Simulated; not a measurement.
# B2Os3Dy, r2SCAN: a self-consistent calculation at fixed positions

Program: an electronic-structure code (development build), plane waves with its own PAW datasets. The cell is a known structure type with other elements put in, then strained and with its atoms displaced. It was generated, and needn't be a real material.

## Input

Lengths are in Å, energies in eV and positions fractional. Keys for the starting density, mixing and convergence are left out.

```yaml
crystal:
  lattice:
    - [5.516426, -0.048719, 0.101893]
    - [-2.800405, 4.862543, -0.043009]
    - [0.057232, 0.005148, 3.111664]
  atoms:
    - { symbol: B, position: [0.337316, 0.673702, 0.004821] }
    - { symbol: B, position: [0.659788, 0.277085, 0.075166] }
    - { symbol: Os, position: [0.507214, 0.010374, 0.461715] }
    - { symbol: Os, position: [0.538884, 0.507757, 0.570212] }
    - { symbol: Os, position: [0.003119, 0.489109, 0.5174] }
    - { symbol: Dy, position: [0.962842, 0.975365, 0.027142] }
kpoints:
  mp_grid: { grid: [4, 4, 6], shift: [0.0, 0.5, 0.5] }
magnetization:
  spin_polarized: false
scf:
  occupations: { method: fermi_dirac, width: 0.0422 }
  lower_state_search: standard
hamiltonian:
  pseudopotentials: { kind: paw }
  xc: r2scan
basis:
  ecutwfc: 500
```

## Result

- Free energy: -45119.4070 eV per cell, -7519.9012 eV per atom (its zero depends on the PAW datasets)
- Energy extrapolated to zero smearing: -45119.3777 eV per cell
- Valence electrons: 74
- k-points at the start of the run: 48
- Spin: not polarised

Electrons near each atom are the smooth valence density's integral over a sphere (radii in Å: B 1.15, Os 1.40, Dy 1.40). The spheres may overlap, only waves up to 11 Å⁻¹ are summed, and the values aren't ionic charges.

| Atom | Electrons |
|---|---|
| B 1 | 3.10 |
| B 2 | 3.77 |
| Os 3 | 15.51 |
| Os 4 | 15.02 |
| Os 5 | 15.12 |
| Dy 6 | 17.94 |

Long-wave Fourier components of the smooth valence density, as its integral over the cell times exp(-iG·r), in electrons:

| h k l | d, Å | Re | Im |
|---|---|---|---|
| 0 1 0 | 4.838 | 1.99 | 1.21 |
| 1 -1 0 | 4.827 | 0.54 | 0.08 |
| 1 0 0 | 4.754 | 1.18 | 7.15 |
| 0 0 1 | 3.110 | -11.6 | -0.20 |
| 1 -2 0 | 2.805 | 5.44 | -2.44 |
| 1 1 0 | 2.763 | 4.40 | 3.10 |
| 2 -1 0 | 2.756 | 5.95 | 7.57 |
| 1 -1 1 | 2.651 | 18.8 | 4.97 |
| 1 0 1 | 2.644 | 16.7 | -1.49 |
| 0 1 1 | 2.621 | 17.1 | -5.50 |
| 0 1 -1 | 2.612 | 17.9 | 10.3 |
| 1 -1 -1 | 2.579 | 17.6 | -0.81 |
| 1 0 -1 | 2.563 | 15.9 | 2.56 |
| 0 2 0 | 2.419 | 29.3 | 2.04 |

This state isn't known to be the ground state.
